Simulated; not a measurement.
# YNb5MoSn6, r2SCAN: a self-consistent calculation at fixed positions

Program: an electronic-structure code (development build), plane waves with its own PAW datasets. The cell is a crystal's, with a point defect. It was generated, and needn't be a real material.

## Input

Lengths are in Å, energies in eV and positions fractional. Keys for the starting density, mixing and convergence are left out.

```yaml
crystal:
  lattice:
    - [2.951812, 5.018509, 0.036041]
    - [-2.910099, 4.994426, -0.021107]
    - [0.094425, 0.014247, 9.635024]
  atoms:
    - { symbol: "Y", position: [0.97279, 0.015419, 0.504154] }
    - { symbol: Nb, position: [0.506505, 0.465719, 0.2385] }
    - { symbol: Mo, position: [0.484405, 0.013178, 0.254788] }
    - { symbol: Nb, position: [0.022683, 0.475247, 0.256103] }
    - { symbol: Nb, position: [0.012297, 0.491195, 0.754008] }
    - { symbol: Nb, position: [0.468624, 0.025236, 0.7591] }
    - { symbol: Nb, position: [0.499792, 0.496194, 0.744025] }
    - { symbol: Sn, position: [0.037563, 0.979536, 0.175677] }
    - { symbol: Sn, position: [0.019495, 0.036154, 0.826655] }
    - { symbol: Sn, position: [0.658729, 0.682372, 0.012568] }
    - { symbol: Sn, position: [0.319888, 0.360929, 0.002775] }
    - { symbol: Sn, position: [0.673348, 0.64364, 0.50514] }
    - { symbol: Sn, position: [0.335844, 0.358423, 0.500351] }
kpoints:
  mp_grid: { grid: [4, 4, 2], shift: [0.5, 0.0, 0.0] }
magnetization:
  spin_polarized: false
scf:
  occupations: { method: fermi_dirac, width: 0.0619 }
  lower_state_search: "off"
hamiltonian:
  pseudopotentials: { kind: paw }
  xc: r2scan
basis:
  ecutwfc: 500
```

## Result

- Free energy: -67879.7178 eV per cell, -5221.5168 eV per atom (its zero depends on the PAW datasets)
- Energy extrapolated to zero smearing: -67879.6850 eV per cell
- Valence electrons: 174
- k-points at the start of the run: 16
- Spin: not polarised

Electrons near each atom are the smooth valence density's integral over a sphere (radii in Å: Y 1.40, Nb 1.40, Mo 1.40, Sn 1.40). The spheres may overlap, only waves up to 11 Å⁻¹ are summed, and the values aren't ionic charges.

| Atom | Electrons |
|---|---|
| Y 1 | 8.79 |
| Nb 2 | 11.41 |
| Mo 3 | 12.59 |
| Nb 4 | 11.35 |
| Nb 5 | 11.39 |
| Nb 6 | 11.39 |
| Nb 7 | 11.37 |
| Sn 8 | 12.35 |
| Sn 9 | 12.44 |
| Sn 10 | 12.34 |
| Sn 11 | 12.44 |
| Sn 12 | 12.43 |
| Sn 13 | 12.49 |

Long-wave Fourier components of the smooth valence density, as its integral over the cell times exp(-iG·r), in electrons:

| h k l | d, Å | Re | Im |
|---|---|---|---|
| 0 0 1 | 9.634 | 2.49 | -1.63 |
| 1 0 0 | 5.076 | -13.0 | -8.01 |
| 0 1 0 | 5.040 | -14.7 | -7.32 |
| 1 1 0 | 5.006 | -10.8 | -1.84 |
| 0 0 2 | 4.817 | -21.3 | -2.26 |
| 1 0 1 | 4.525 | 1.43 | -2.13 |
| 0 1 -1 | 4.494 | 2.67 | 2.78 |
| 1 0 -1 | 4.457 | 1.92 | -5.94 |
| 1 1 1 | 4.447 | 3.24 | -1.00 |
| 0 1 1 | 4.438 | 5.91 | 0.21 |
| 1 1 -1 | 4.437 | -3.28 | -3.39 |
| 1 0 2 | 3.527 | -4.72 | 9.16 |
| 0 1 -2 | 3.509 | -15.3 | 3.69 |
| 1 1 2 | 3.476 | -2.46 | -1.02 |

This state isn't known to be the ground state.
